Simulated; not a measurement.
# ScAs, a composed functional: a self-consistent calculation at fixed positions

Program: an electronic-structure code (development build), plane waves with its own PAW datasets. The cell is a known structure type with other elements put in, at an estimated volume. It was generated, and needn't be a real material.

## Input

Lengths are in Å, energies in eV and positions fractional. Keys for the starting density, mixing and convergence are left out.

```yaml
crystal:
  lattice:
    - [0.0, 2.804204, 2.804204]
    - [2.804204, 0.0, 2.804204]
    - [2.804204, 2.804204, 0.0]
  atoms:
    - { symbol: Sc, position: [0.0, 0.0, 0.0] }
    - { symbol: As, position: [0.5, 0.5, 0.5] }
kpoints:
  mp_grid: { grid: [6, 6, 6], shift: [0.0, 0.0, 0.0] }
magnetization:
  spin_polarized: false
scf:
  occupations: { method: fermi_dirac, width: 0.0284 }
  lower_state_search: "off"
hamiltonian:
  pseudopotentials: { kind: paw }
  xc: { exchange: { pbe: 0.28, b88: 0.72 }, correlation: pbesol }
basis:
  ecutwfc: 420
```

## Result

- Free energy: -7015.7995 eV per cell, -3507.8997 eV per atom (its zero depends on the PAW datasets)
- Energy extrapolated to zero smearing: -7015.7993 eV per cell
- Valence electrons: 26
- k-points at the start of the run: 16
- Spin: not polarised

Electrons near each atom are the smooth valence density's integral over a sphere (radii in Å: Sc 1.40, As 1.40). The spheres may overlap, only waves up to 11 Å⁻¹ are summed, and the values aren't ionic charges.

| Atom | Electrons |
|---|---|
| Sc 1 | 9.46 |
| As 2 | 14.21 |

Long-wave Fourier components of the smooth valence density, as its integral over the cell times exp(-iG·r), in electrons:

| h k l | d, Å | Re | Im |
|---|---|---|---|
| 0 0 1 | 3.238 | -3.96 | 0.00 |
| 0 1 0 | 3.238 | -3.96 | 0.00 |
| 1 0 0 | 3.238 | -3.96 | 0.00 |
| 1 1 1 | 3.238 | -3.96 | 0.00 |
| 0 1 1 | 2.804 | 15.6 | 0.00 |
| 1 0 1 | 2.804 | 15.6 | 0.00 |
| 1 1 0 | 2.804 | 15.6 | 0.00 |
| 0 1 -1 | 1.983 | 11.1 | 0.00 |
| 1 0 -1 | 1.983 | 11.1 | 0.00 |
| 1 1 2 | 1.983 | 11.1 | 0.00 |
| 1 2 1 | 1.983 | 11.1 | 0.00 |
| 1 -1 0 | 1.983 | 11.1 | 0.00 |
| 2 1 1 | 1.983 | 11.1 | 0.00 |
| 0 1 2 | 1.691 | -2.74 | 0.00 |

This state isn't known to be the ground state.
